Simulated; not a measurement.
# Sr2H2Ge2Ga2, LC-ωPBE: a self-consistent calculation at fixed positions

Program: an electronic-structure code (development build), plane waves with its own PAW datasets. The cell is a known structure type with other elements put in, at an estimated volume, with no exact symmetry. It was generated, and needn't be a real material.

## Input

Lengths are in Å, energies in eV and positions fractional. Keys for the starting density, mixing and convergence are left out.

```yaml
crystal:
  lattice:
    - [4.30194072, -0.128635, -5.01469852]
    - [-2.12906315, 3.71601037, 0.11326834]
    - [4.20265978, 0.1219072, 4.93034174]
  atoms:
    - { symbol: Sr, position: [0.004859, 0.977413, 0.990396] }
    - { symbol: Sr, position: [0.511654, 0.993174, 0.499631] }
    - { symbol: H, position: [0.375397, 0.317431, 0.282106] }
    - { symbol: H, position: [0.880008, 0.353395, 0.79569] }
    - { symbol: Ge, position: [0.456479, 0.666432, 0.877388] }
    - { symbol: Ge, position: [0.947333, 0.684368, 0.375106] }
    - { symbol: Ga, position: [0.060095, 0.364598, 0.61685] }
    - { symbol: Ga, position: [0.539118, 0.298554, 0.105708] }
kpoints:
  mp_grid: { grid: [2, 3, 2], shift: [0, 0, 0] }
magnetization:
  spin_polarized: false
scf:
  occupations: { method: gaussian, width: 0.1752 }
hamiltonian:
  pseudopotentials: { kind: paw }
  xc: lc_wpbe
basis:
  ecutwfc: 420
```

## Result

The hybrid ran on the mesh above. Its free energy and density were then corrected to a 3×5×3 mesh, by adding the change that a PBE run showed between the two meshes.

- Free energy: -23285.0489 eV per cell, -2910.6311 eV per atom (its zero depends on the PAW datasets)
- Valence electrons: 76
- k-points at the start of the run: 8
- Spin: not polarised

Electrons near each atom are the smooth valence density's integral over a sphere (radii in Å: Sr 1.40, H 0.66, Ge 1.40, Ga 1.40). The spheres may overlap, only waves up to 11 Å⁻¹ are summed, and the values aren't ionic charges.

| Atom | Electrons |
|---|---|
| Sr 1 | 8.03 |
| Sr 2 | 7.99 |
| H 3 | 0.69 |
| H 4 | 0.69 |
| Ge 5 | 13.09 |
| Ge 6 | 13.03 |
| Ga 7 | 12.16 |
| Ga 8 | 12.20 |

Long-wave Fourier components of the smooth valence density, as its integral over the cell times exp(-iG·r), in electrons:

| h k l | d, Å | Re | Im |
|---|---|---|---|
| 0 0 1 | 5.944 | 0.70 | 0.93 |
| 1 0 0 | 5.901 | -0.61 | -0.44 |
| 1 0 -1 | 4.967 | -26.4 | 0.53 |
| 1 -1 0 | 4.007 | -1.08 | -1.42 |
| 0 1 -1 | 3.855 | 2.13 | 1.44 |
| 0 1 0 | 3.711 | -9.03 | 1.99 |
| 1 -1 1 | 3.691 | -11.6 | -2.46 |
| 1 0 1 | 3.688 | -10.4 | -1.13 |
| 1 -1 -1 | 3.047 | 39.2 | 0.02 |
| 1 0 -2 | 3.030 | 0.27 | -0.24 |
| 2 -1 0 | 3.024 | 12.4 | -3.69 |
| 2 0 -1 | 3.012 | -0.26 | 0.95 |
| 0 0 2 | 2.972 | 11.1 | 2.79 |
| 2 0 0 | 2.950 | 39.2 | 0.92 |

This state isn't known to be the ground state.
